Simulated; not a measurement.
# O8Li2Fe2P2, PBE: a self-consistent calculation at fixed positions

Program: an electronic-structure code (development build), plane waves with its own PAW datasets. The cell matches entry 7222395 of the Crystallography Open Database, at 1.043 times its volume per atom.

## Input

Lengths are in Å, energies in eV and positions fractional. Keys for the starting density, mixing and convergence are left out.

```yaml
crystal:
  lattice:
    - [2.800272, 4.186212, 0.0]
    - [2.800272, -4.186212, 0.0]
    - [0.0, 0.0, -6.244764]
  atoms:
    - { symbol: O, position: [0.695, 0.761, 0.75] }
    - { symbol: O, position: [0.305, 0.239, 0.25] }
    - { symbol: O, position: [0.761, 0.695, 0.25] }
    - { symbol: O, position: [0.239, 0.305, 0.75] }
    - { symbol: Li, position: [0.676, 0.324, 0.75] }
    - { symbol: Li, position: [0.324, 0.676, 0.25] }
    - { symbol: Fe, position: [0.0, 0.0, 0.0] }
    - { symbol: Fe, position: [0.0, 0.0, 0.5] }
    - { symbol: P, position: [0.3504, 0.6496, 0.75] }
    - { symbol: P, position: [0.6496, 0.3504, 0.25] }
    - { symbol: O, position: [0.247, 0.753, 0.957] }
    - { symbol: O, position: [0.753, 0.247, 0.457] }
    - { symbol: O, position: [0.753, 0.247, 0.043] }
    - { symbol: O, position: [0.247, 0.753, 0.543] }
kpoints:
  mp_grid: { grid: [4, 4, 3], shift: [0.5, 0.5, 0.5] }
magnetization:
  spin_polarized: false
scf:
  occupations: { method: fermi_dirac }
  lower_state_search: "off"
hamiltonian:
  pseudopotentials: { kind: paw }
  xc: pbe
basis:
  ecutwfc: 420
```

## Result

- Free energy: -15425.0202 eV per cell, -1101.7872 eV per atom (its zero depends on the PAW datasets)
- Energy extrapolated to zero smearing: -15424.9162 eV per cell
- Valence electrons: 96
- k-points at the start of the run: 12
- Spin: not polarised

Electrons near each atom are the smooth valence density's integral over a sphere (radii in Å: O 0.95, Li 1.40, Fe 1.40, P 1.39). The spheres may overlap, only waves up to 11 Å⁻¹ are summed, and the values aren't ionic charges.

| Atom | Electrons |
|---|---|
| O 1 | 5.81 |
| O 2 | 5.81 |
| O 3 | 5.81 |
| O 4 | 5.81 |
| Li 5 | 3.28 |
| Li 6 | 3.28 |
| Fe 7 | 15.40 |
| Fe 8 | 15.40 |
| P 9 | 8.93 |
| P 10 | 8.93 |
| O 11 | 5.87 |
| O 12 | 5.87 |
| O 13 | 5.87 |
| O 14 | 5.87 |

Long-wave Fourier components of the smooth valence density, as its integral over the cell times exp(-iG·r), in electrons:

| h k l | d, Å | Re | Im |
|---|---|---|---|
| 0 1 0 | 4.655 | 19.1 | 0.00 |
| 1 0 0 | 4.655 | 19.1 | 0.00 |
| 1 -1 0 | 4.186 | 20.1 | 0.00 |
| 0 1 1 | 3.732 | -5.87 | 0.00 |
| 0 1 -1 | 3.732 | 5.87 | 0.00 |
| 1 0 1 | 3.732 | 5.87 | 0.00 |
| 1 0 -1 | 3.732 | -5.87 | 0.00 |
| 1 -1 1 | 3.477 | -8.16 | 0.00 |
| 1 -1 -1 | 3.477 | 8.16 | 0.00 |
| 0 0 2 | 3.122 | 13.8 | 0.00 |
| 1 1 0 | 2.800 | 28.6 | 0.00 |
| 0 1 2 | 2.593 | 26.1 | 0.00 |
| 0 1 -2 | 2.593 | 26.1 | 0.00 |
| 1 0 2 | 2.593 | 26.1 | 0.00 |

This state isn't known to be the ground state.
